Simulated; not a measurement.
# Br2I4N2Li11, a composed functional: a self-consistent calculation at fixed positions

Program: an electronic-structure code (development build), plane waves with its own PAW datasets. The cell is a crystal's, with a point defect. It was generated, and needn't be a real material.

## Input

Lengths are in Å, energies in eV and positions fractional. Keys for the starting density, mixing and convergence are left out.

```yaml
crystal:
  lattice:
    - [-9.237176, 4.83565, 4.738162]
    - [4.473978, -0.110568, 4.559509]
    - [4.459903, 4.614773, -0.096493]
  atoms:
    - { symbol: Br, position: [0.996049, 0.983475, 0.003259] }
    - { symbol: Br, position: [0.50938, 0.495822, 0.5191] }
    - { symbol: I, position: [0.382869, 0.109018, 0.151748] }
    - { symbol: I, position: [0.865819, 0.627841, 0.612734] }
    - { symbol: I, position: [0.126263, 0.37535, 0.376211] }
    - { symbol: I, position: [0.627365, 0.881504, 0.891388] }
    - { symbol: "N", position: [0.246247, 0.749373, 0.751093] }
    - { symbol: "N", position: [0.750437, 0.245829, 0.251536] }
    - { symbol: Li, position: [0.353877, 0.656356, 0.042013] }
    - { symbol: Li, position: [0.832082, 0.166698, 0.514639] }
    - { symbol: Li, position: [0.333265, 0.643142, 0.688033] }
    - { symbol: Li, position: [0.83263, 0.164638, 0.131103] }
    - { symbol: Li, position: [0.165597, 0.845819, 0.46232] }
    - { symbol: Li, position: [0.666567, 0.367074, 0.964954] }
    - { symbol: Li, position: [0.159306, 0.840102, 0.863738] }
    - { symbol: Li, position: [0.656346, 0.333951, 0.33649] }
    - { symbol: Li, position: [0.335292, 0.013413, 0.669404] }
    - { symbol: Li, position: [0.152739, 0.450111, 0.838615] }
    - { symbol: Li, position: [0.650375, 0.974055, 0.323122] }
kpoints:
  mp_grid: { grid: [2, 3, 3], shift: [0.5, 0.5, 0.0] }
magnetization:
  spin_polarized: false
scf:
  occupations: { method: fermi_dirac, width: 0.0105 }
  lower_state_search: "off"
hamiltonian:
  pseudopotentials: { kind: paw }
  xc:
    exchange: { pbe: { weight: 1.0, kappa: 0.765, mu: 0.2329 } }
    correlation: pbesol
basis:
  ecutwfc: 420
```

## Result

- Free energy: -38772.3412 eV per cell, -2040.6495 eV per atom (its zero depends on the PAW datasets)
- Energy extrapolated to zero smearing: -38772.3357 eV per cell
- Valence electrons: 125
- k-points at the start of the run: 9
- Spin: not polarised

Electrons near each atom are the smooth valence density's integral over a sphere (radii in Å: Br 1.40, I 1.40, N 1.02, Li 1.40). The spheres may overlap, only waves up to 11 Å⁻¹ are summed, and the values aren't ionic charges.

| Atom | Electrons |
|---|---|
| Br 1 | 6.06 |
| Br 2 | 6.09 |
| I 3 | 15.12 |
| I 4 | 15.08 |
| I 5 | 15.11 |
| I 6 | 15.11 |
| N 7 | 5.13 |
| N 8 | 5.00 |
| Li 9 | 3.00 |
| Li 10 | 3.68 |
| Li 11 | 3.98 |
| Li 12 | 3.54 |
| Li 13 | 3.33 |
| Li 14 | 3.31 |
| Li 15 | 3.41 |
| Li 16 | 3.65 |
| Li 17 | 3.71 |
| Li 18 | 3.12 |
| Li 19 | 3.36 |

Long-wave Fourier components of the smooth valence density, as its integral over the cell times exp(-iG·r), in electrons:

| h k l | d, Å | Re | Im |
|---|---|---|---|
| 1 0 0 | 10.866 | -2.76 | -0.37 |
| 0 0 1 | 5.616 | -1.64 | -1.04 |
| 0 1 0 | 5.568 | 3.50 | 0.71 |
| 2 0 0 | 5.433 | -11.0 | -3.19 |
| 1 -1 -1 | 5.399 | -2.15 | 2.70 |
| 1 -1 0 | 5.365 | -10.9 | 1.44 |
| 1 0 -1 | 5.346 | -9.12 | -1.82 |
| 0 1 1 | 5.197 | -6.58 | -2.41 |
| 1 0 1 | 4.695 | -24.6 | 2.54 |
| 1 1 0 | 4.626 | -21.3 | 1.26 |
| 2 -1 -1 | 4.539 | -24.1 | -2.61 |
| 2 -1 0 | 4.297 | 2.13 | 4.01 |
| 2 0 -1 | 4.256 | 2.78 | -0.18 |
| 1 1 1 | 4.201 | 3.88 | 3.65 |

This state isn't known to be the ground state.
